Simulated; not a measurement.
# Li4Si2Ba2, PBEsol: a self-consistent calculation at fixed positions

Program: an electronic-structure code (development build), plane waves with its own PAW datasets. The cell is strained, with displaced atoms. It was generated, and needn't be a real material.

## Input

Lengths are in Å, energies in eV and positions fractional. Keys for the starting density, mixing and convergence are left out.

```yaml
crystal:
  lattice:
    - [4.824402, -0.015409, 0.016396]
    - [-0.021944, 6.925131, 0.000161]
    - [0.021619, 0.000149, 6.377248]
  atoms:
    - { symbol: Li, position: [0.016923, 0.227081, 0.583783] }
    - { symbol: Li, position: [0.970166, 0.711472, 0.598351] }
    - { symbol: Li, position: [0.475196, 0.276291, 0.467225] }
    - { symbol: Li, position: [0.492673, 0.709013, 0.43035] }
    - { symbol: Si, position: [0.038255, 0.499974, 0.304081] }
    - { symbol: Si, position: [0.489883, 0.021259, 0.685256] }
    - { symbol: Ba, position: [0.119736, 0.973844, 0.092899] }
    - { symbol: Ba, position: [0.45186, 0.51539, 0.893643] }
kpoints:
  mp_grid: { grid: [4, 3, 3], shift: [0.5, 0.5, 0.5] }
magnetization:
  spin_polarized: false
scf:
  occupations: { method: fermi_dirac, width: 0.0293 }
  lower_state_search: "off"
hamiltonian:
  pseudopotentials: { kind: paw }
  xc: pbesol
basis:
  ecutwfc: 420
```

## Result

- Free energy: -13781.0657 eV per cell, -1722.6332 eV per atom (its zero depends on the PAW datasets)
- Energy extrapolated to zero smearing: -13781.0655 eV per cell
- Valence electrons: 40
- k-points at the start of the run: 18
- Spin: not polarised

Electrons near each atom are the smooth valence density's integral over a sphere (radii in Å: Li 1.40, Si 1.40, Ba 1.40). The spheres may overlap, only waves up to 11 Å⁻¹ are summed, and the values aren't ionic charges.

| Atom | Electrons |
|---|---|
| Li 1 | 2.68 |
| Li 2 | 2.69 |
| Li 3 | 2.85 |
| Li 4 | 2.66 |
| Si 5 | 3.04 |
| Si 6 | 3.07 |
| Ba 7 | 7.35 |
| Ba 8 | 7.37 |

Long-wave Fourier components of the smooth valence density, as the integral over the cell of the density times exp(-iG·r), in electrons:

| h k l | d, Å | Re | Im |
|---|---|---|---|
| 0 1 0 | 6.925 | -1.41 | 1.47 |
| 0 0 1 | 6.377 | 0.58 | 1.59 |
| 1 0 0 | 4.824 | -1.51 | -7.22 |
| 0 1 1 | 4.691 | 2.03 | -0.23 |
| 0 1 -1 | 4.691 | 0.31 | 3.79 |
| 1 -1 0 | 3.970 | 5.36 | -1.98 |
| 1 1 0 | 3.947 | 5.09 | -1.23 |
| 1 0 1 | 3.860 | -1.61 | -8.56 |
| 1 0 -1 | 3.835 | 1.36 | 1.55 |
| 0 2 0 | 3.462 | 4.11 | -1.69 |
| 1 -1 1 | 3.379 | 3.28 | -0.55 |
| 1 1 1 | 3.364 | 5.25 | -1.52 |
| 1 -1 -1 | 3.362 | 6.38 | -2.27 |
| 1 1 -1 | 3.348 | 8.96 | -1.31 |

This state isn't known to be the ground state.
